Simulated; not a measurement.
# NiTiSb, PBE: a self-consistent calculation at fixed positions

Program: an electronic-structure code (development build), plane waves with its own PAW datasets. The cell is strained, with displaced atoms. It was generated, and needn't be a real material.

## Input

Lengths are in Å, energies in eV and positions fractional. Keys for the starting density, mixing and convergence are left out.

```yaml
crystal:
  lattice:
    - [-0.001232, 2.943451, 2.940158]
    - [2.946831, 0.004815, 2.93411]
    - [2.955438, 2.946011, -0.003792]
  atoms:
    - { symbol: Ni, position: [0.942465, 0.965921, 0.08168] }
    - { symbol: Ti, position: [0.225597, 0.253628, 0.178374] }
    - { symbol: Sb, position: [0.812146, 0.670537, 0.775534] }
kpoints:
  mp_grid: { grid: [5, 5, 5], shift: [0.5, 0.5, 0.5] }
magnetization:
  spin_polarized: false
scf:
  occupations: { method: fermi_dirac }
  lower_state_search: "off"
hamiltonian:
  pseudopotentials: { kind: paw }
  xc: pbe
basis:
  ecutwfc: 420
```

## Result

- Free energy: -14823.9134 eV per cell, -4941.3045 eV per atom (its zero depends on the PAW datasets)
- Energy extrapolated to zero smearing: -14823.8693 eV per cell
- Valence electrons: 45
- k-points at the start of the run: 63
- Spin: not polarised

Electrons near each atom are the smooth valence density's integral over a sphere (radii in Å: Ni 1.38, Ti 1.40, Sb 1.40). The spheres may overlap, only waves up to 11 Å⁻¹ are summed, and the values aren't ionic charges.

| Atom | Electrons |
|---|---|
| Ni 1 | 18.24 |
| Ti 2 | 11.18 |
| Sb 3 | 13.52 |

Long-wave Fourier components of the smooth valence density, as its integral over the cell times exp(-iG·r), in electrons:

| h k l | d, Å | Re | Im |
|---|---|---|---|
| 0 0 1 | 3.406 | 17.7 | -4.66 |
| 1 0 0 | 3.402 | 18.5 | 6.26 |
| 1 1 1 | 3.400 | 9.45 | -2.24 |
| 0 1 0 | 3.392 | 9.17 | 3.66 |
| 0 1 1 | 2.952 | -1.90 | -9.95 |
| 1 0 1 | 2.942 | 0.11 | -1.61 |
| 1 1 0 | 2.939 | -4.49 | 5.50 |
| 1 1 2 | 2.087 | 18.3 | -1.65 |
| 1 0 -1 | 2.086 | 17.9 | 5.38 |
| 1 -1 0 | 2.081 | 19.4 | -2.27 |
| 2 1 1 | 2.080 | 19.1 | 5.18 |
| 1 2 1 | 2.079 | 20.2 | 8.26 |
| 0 1 -1 | 2.079 | 17.4 | 8.58 |
| 0 1 2 | 1.782 | 4.05 | -9.16 |

This state isn't known to be the ground state.
